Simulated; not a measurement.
# Be5AuHo2S4Rb2, r2SCAN: a self-consistent calculation at fixed positions

Program: an electronic-structure code (development build), plane waves with its own PAW datasets. The cell is a stack of two films. It was generated, and needn't be a real material.

## Input

Lengths are in Å, energies in eV and positions fractional. Keys for the starting density, mixing and convergence are left out.

```yaml
crystal:
  lattice:
    - [4.28246, 0.008335, -0.056341]
    - [2.148446, 3.63657, -0.034875]
    - [-0.250055, -0.034359, 19.136834]
  atoms:
    - { symbol: Be, position: [0.179912, 0.393127, 0.176199] }
    - { symbol: Be, position: [0.736001, 0.331127, 0.169218] }
    - { symbol: Be, position: [0.947956, 0.254078, 0.07198] }
    - { symbol: Be, position: [0.120691, 0.908178, 0.172703] }
    - { symbol: Au, position: [0.257011, 0.587002, 0.043832] }
    - { symbol: Be, position: [0.656092, 0.908074, 0.0917] }
    - { symbol: Ho, position: [0.935502, 0.41908, 0.329815] }
    - { symbol: Ho, position: [0.601471, 0.158679, 0.719485] }
    - { symbol: S, position: [0.568373, 0.103755, 0.395117] }
    - { symbol: S, position: [0.222287, 0.835878, 0.805209] }
    - { symbol: S, position: [0.272402, 0.723184, 0.270662] }
    - { symbol: S, position: [0.975991, 0.424493, 0.643612] }
    - { symbol: Rb, position: [0.296854, 0.783409, 0.524977] }
    - { symbol: Rb, position: [0.860887, 0.449188, 0.91066] }
kpoints:
  mp_grid: { grid: [5, 5, 1], shift: [0.5, 0.5, 0.5] }
magnetization:
  spin_polarized: false
scf:
  occupations: { method: fermi_dirac }
  lower_state_search: standard
hamiltonian:
  pseudopotentials: { kind: paw }
  xc: r2scan
basis:
  ecutwfc: 500
```

## Result

- Free energy: -46476.4687 eV per cell, -3319.7478 eV per atom (its zero depends on the PAW datasets)
- Energy extrapolated to zero smearing: -46476.0788 eV per cell
- Valence electrons: 113
- k-points at the start of the run: 13
- Spin: not polarised

Electrons near each atom are the smooth valence density's integral over a sphere (radii in Å: Be 1.31, Au 1.40, Ho 1.40, S 1.32, Rb 1.40). The spheres may overlap, only waves up to 11 Å⁻¹ are summed, and the values aren't ionic charges.

| Atom | Electrons |
|---|---|
| Be 1 | 1.99 |
| Be 2 | 2.21 |
| Be 3 | 1.96 |
| Be 4 | 2.53 |
| Au 5 | 17.93 |
| Be 6 | 1.74 |
| Ho 7 | 18.96 |
| Ho 8 | 18.72 |
| S 9 | 5.40 |
| S 10 | 5.33 |
| S 11 | 5.52 |
| S 12 | 5.36 |
| Rb 13 | 7.47 |
| Rb 14 | 7.51 |

Long-wave Fourier components of the smooth valence density, as its integral over the cell times exp(-iG·r), in electrons:

| h k l | d, Å | Re | Im |
|---|---|---|---|
| 0 0 1 | 19.132 | 1.95 | -3.18 |
| 0 0 2 | 9.566 | -13.1 | 2.27 |
| 0 0 3 | 6.377 | 32.5 | -19.3 |
| 0 0 4 | 4.783 | 7.31 | -17.4 |
| 0 0 5 | 3.826 | -21.6 | 7.94 |
| 1 1 0 | 3.695 | 4.52 | 6.25 |
| 1 0 0 | 3.682 | 4.98 | -4.08 |
| 1 1 -1 | 3.644 | 24.0 | 5.22 |
| 0 1 0 | 3.632 | -19.1 | -8.13 |
| 1 0 -1 | 3.630 | 8.87 | 6.63 |
| 1 1 1 | 3.611 | -5.49 | 14.7 |
| 1 0 1 | 3.602 | -7.19 | -28.4 |
| 0 1 -1 | 3.571 | -18.0 | -9.28 |
| 0 1 1 | 3.566 | -3.10 | 27.0 |

This state isn't known to be the ground state.
